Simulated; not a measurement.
# S8Cu4Ge2Cd2, PBE: a self-consistent calculation at fixed positions

Program: an electronic-structure code (development build), plane waves with its own PAW datasets. The cell is a crystal's, with a point defect. It was generated, and needn't be a real material.

## Input

Lengths are in Å, energies in eV and positions fractional. Keys for the starting density, mixing and convergence are left out.

```yaml
crystal:
  lattice:
    - [7.77667, -0.001465, 0.007365]
    - [-0.001249, 6.621674, -0.007054]
    - [0.006031, -0.006778, 6.368849]
  atoms:
    - { symbol: S, position: [0.242182, 0.329434, 0.353044] }
    - { symbol: S, position: [0.26298, 0.672471, 0.880369] }
    - { symbol: S, position: [0.772201, 0.34526, 0.362796] }
    - { symbol: S, position: [0.723625, 0.653327, 0.862475] }
    - { symbol: S, position: [0.004126, 0.193848, 0.836846] }
    - { symbol: S, position: [0.503052, 0.8099, 0.337442] }
    - { symbol: Cu, position: [0.246827, 0.325687, 0.976664] }
    - { symbol: Cu, position: [0.256848, 0.68395, 0.497872] }
    - { symbol: Cu, position: [0.766379, 0.313597, 0.001038] }
    - { symbol: Cu, position: [0.7433, 0.675573, 0.516132] }
    - { symbol: S, position: [0.007665, 0.848635, 0.402594] }
    - { symbol: Ge, position: [0.504459, 0.158486, 0.896885] }
    - { symbol: Cd, position: [0.017818, 0.848037, 0.989388] }
    - { symbol: Cd, position: [0.515831, 0.14937, 0.492315] }
    - { symbol: Ge, position: [0.009579, 0.172737, 0.482246] }
    - { symbol: S, position: [0.498211, 0.808299, 0.991103] }
kpoints:
  mp_grid: { grid: [3, 3, 3], shift: [0.0, 0.0, 0.5] }
magnetization:
  spin_polarized: false
scf:
  occupations: { method: fermi_dirac }
  lower_state_search: "off"
hamiltonian:
  pseudopotentials: { kind: paw }
  xc: pbe
basis:
  ecutwfc: 420
```

## Result

- Free energy: -58817.4839 eV per cell, -3676.0927 eV per atom (its zero depends on the PAW datasets)
- Energy extrapolated to zero smearing: -58817.4073 eV per cell
- Valence electrons: 192
- k-points at the start of the run: 14
- Spin: not polarised

Electrons near each atom are the smooth valence density's integral over a sphere (radii in Å: S 1.32, Cu 1.40, Ge 1.40, Cd 1.40). The spheres may overlap, only waves up to 11 Å⁻¹ are summed, and the values aren't ionic charges.

| Atom | Electrons |
|---|---|
| S 1 | 5.38 |
| S 2 | 5.50 |
| S 3 | 5.40 |
| S 4 | 5.41 |
| S 5 | 5.49 |
| S 6 | 5.44 |
| Cu 7 | 18.66 |
| Cu 8 | 18.50 |
| Cu 9 | 18.65 |
| Cu 10 | 18.59 |
| S 11 | 5.44 |
| Ge 12 | 12.98 |
| Cd 13 | 18.79 |
| Cd 14 | 18.84 |
| Ge 15 | 13.28 |
| S 16 | 5.51 |

Long-wave Fourier components of the smooth valence density, as the integral over the cell of the density times exp(-iG·r), in electrons:

| h k l | d, Å | Re | Im |
|---|---|---|---|
| 1 0 0 | 7.777 | 0.26 | -1.19 |
| 0 1 0 | 6.622 | 1.54 | -13.2 |
| 0 0 1 | 6.369 | -1.16 | 7.49 |
| 1 -1 0 | 5.043 | -3.92 | -14.3 |
| 1 1 0 | 5.041 | 3.06 | 12.7 |
| 1 0 1 | 4.932 | 11.5 | -6.25 |
| 1 0 -1 | 4.923 | 11.3 | 0.38 |
| 0 1 -1 | 4.595 | -2.97 | -25.5 |
| 0 1 1 | 4.585 | 0.56 | -24.5 |
| 1 -1 1 | 3.959 | 9.10 | -8.13 |
| 1 1 -1 | 3.953 | 12.1 | 16.1 |
| 1 1 1 | 3.952 | 2.43 | 6.15 |
| 1 -1 -1 | 3.948 | -0.29 | -12.0 |
| 2 0 0 | 3.888 | -11.6 | -6.31 |

This state isn't known to be the ground state.
